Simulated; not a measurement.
# Ge4Cu8Se16Cd4, r2SCAN: a self-consistent calculation at fixed positions

Program: an electronic-structure code (development build), plane waves with its own PAW datasets. The cell is a slab in vacuum. It was generated, and needn't be a real material.

## Input

Lengths are in Å, energies in eV and positions fractional. Keys for the starting density, mixing and convergence are left out.

```yaml
crystal:
  lattice:
    - [7.037635, 0.0, 0.0]
    - [2.211356, -5.368602, 0.0]
    - [0.0, 0.0, 30.560316]
  atoms:
    - { symbol: Ge, position: [0.228198, 0.366437, 0.092239] }
    - { symbol: Ge, position: [0.656245, 0.159405, 0.270515] }
    - { symbol: Ge, position: [0.028718, 0.999008, 0.444664] }
    - { symbol: Ge, position: [0.423542, 0.740439, 0.61601] }
    - { symbol: Cu, position: [0.616575, 0.674396, 0.055262] }
    - { symbol: Cu, position: [0.982221, 0.490849, 0.229241] }
    - { symbol: Cu, position: [0.462094, 0.250113, 0.409976] }
    - { symbol: Cu, position: [0.819696, 0.092923, 0.578161] }
    - { symbol: Cu, position: [0.810458, 0.093388, 0.143903] }
    - { symbol: Cu, position: [0.220123, 0.864261, 0.312765] }
    - { symbol: Cu, position: [0.617024, 0.691791, 0.489107] }
    - { symbol: Cu, position: [0.015733, 0.474954, 0.662336] }
    - { symbol: Se, position: [0.91584, 0.343944, 0.08456] }
    - { symbol: Se, position: [0.313999, 0.061508, 0.255004] }
    - { symbol: Se, position: [0.703119, 0.893854, 0.424957] }
    - { symbol: Se, position: [0.113358, 0.686548, 0.598609] }
    - { symbol: Se, position: [0.531238, 0.02193, 0.114313] }
    - { symbol: Se, position: [0.965095, 0.744713, 0.288932] }
    - { symbol: Se, position: [0.282661, 0.587309, 0.458104] }
    - { symbol: Se, position: [0.759085, 0.349725, 0.633622] }
    - { symbol: Se, position: [0.085705, 0.70666, 0.160517] }
    - { symbol: Se, position: [0.510623, 0.479736, 0.333178] }
    - { symbol: Se, position: [0.920736, 0.237223, 0.507268] }
    - { symbol: Se, position: [0.295312, 0.060273, 0.684912] }
    - { symbol: Se, position: [0.382988, 0.550878, 0.033537] }
    - { symbol: Se, position: [0.739451, 0.363079, 0.21021] }
    - { symbol: Se, position: [0.126127, 0.119595, 0.383253] }
    - { symbol: Se, position: [0.522016, 0.938894, 0.556606] }
    - { symbol: Cd, position: [0.042156, 0.965371, 0.013596] }
    - { symbol: Cd, position: [0.42268, 0.793015, 0.181531] }
    - { symbol: Cd, position: [0.824028, 0.573403, 0.362799] }
    - { symbol: Cd, position: [0.207401, 0.411615, 0.531732] }
kpoints:
  mp_grid: { grid: [3, 4, 1], shift: [0.0, 0.5, 0.0] }
magnetization:
  spin_polarized: false
scf:
  occupations: { method: fermi_dirac }
  lower_state_search: "off"
hamiltonian:
  pseudopotentials: { kind: paw }
  xc: r2scan
basis:
  ecutwfc: 500
```

## Result

- Free energy: -190988.6604 eV per cell, -5968.3956 eV per atom (its zero depends on the PAW datasets)
- Energy extrapolated to zero smearing: -190988.4702 eV per cell
- Valence electrons: 544
- k-points at the start of the run: 6
- Spin: not polarised

Electrons near each atom are the smooth valence density's integral over a sphere (radii in Å: Ge 1.40, Cu 1.40, Se 1.40, Cd 1.40). The spheres may overlap, only waves up to 11 Å⁻¹ are summed, and the values aren't ionic charges.

| Atom | Electrons |
|---|---|
| Ge 1 | 12.91 |
| Ge 2 | 12.71 |
| Ge 3 | 13.14 |
| Ge 4 | 12.78 |
| Cu 5 | 18.60 |
| Cu 6 | 18.61 |
| Cu 7 | 18.55 |
| Cu 8 | 18.57 |
| Cu 9 | 18.52 |
| Cu 10 | 18.66 |
| Cu 11 | 18.26 |
| Cu 12 | 18.27 |
| Se 13 | 15.11 |
| Se 14 | 14.99 |
| Se 15 | 15.24 |
| Se 16 | 15.15 |
| Se 17 | 15.12 |
| Se 18 | 15.11 |
| Se 19 | 15.09 |
| Se 20 | 15.08 |
| Se 21 | 14.98 |
| Se 22 | 15.03 |
| Se 23 | 15.10 |
| Se 24 | 14.79 |
| Se 25 | 15.17 |
| Se 26 | 15.24 |
| Se 27 | 15.15 |
| Se 28 | 15.07 |
| Cd 29 | 18.56 |
| Cd 30 | 18.65 |
| Cd 31 | 18.69 |
| Cd 32 | 18.71 |

Long-wave Fourier components of the smooth valence density, as its integral over the cell times exp(-iG·r), in electrons:

| h k l | d, Å | Re | Im |
|---|---|---|---|
| 0 0 1 | 30.560 | -116 | -168 |
| 0 0 2 | 15.280 | 43.7 | -108 |
| 0 0 3 | 10.187 | 17.3 | -7.63 |
| 0 0 4 | 7.640 | -27.0 | -23.7 |
| 1 0 0 | 6.507 | 21.4 | -2.11 |
| 1 0 1 | 6.364 | 9.75 | 5.56 |
| 1 0 -1 | 6.364 | -17.3 | -3.13 |
| 0 0 5 | 6.112 | 10.5 | -49.7 |
| 1 0 2 | 5.987 | -4.90 | -8.75 |
| 1 0 -2 | 5.987 | -24.2 | 17.1 |
| 1 0 3 | 5.484 | 11.4 | -1.56 |
| 1 0 -3 | 5.484 | 18.1 | -50.4 |
| 0 1 0 | 5.369 | -5.75 | 11.1 |
| 0 1 1 | 5.288 | 13.9 | 1.74 |

This state isn't known to be the ground state.
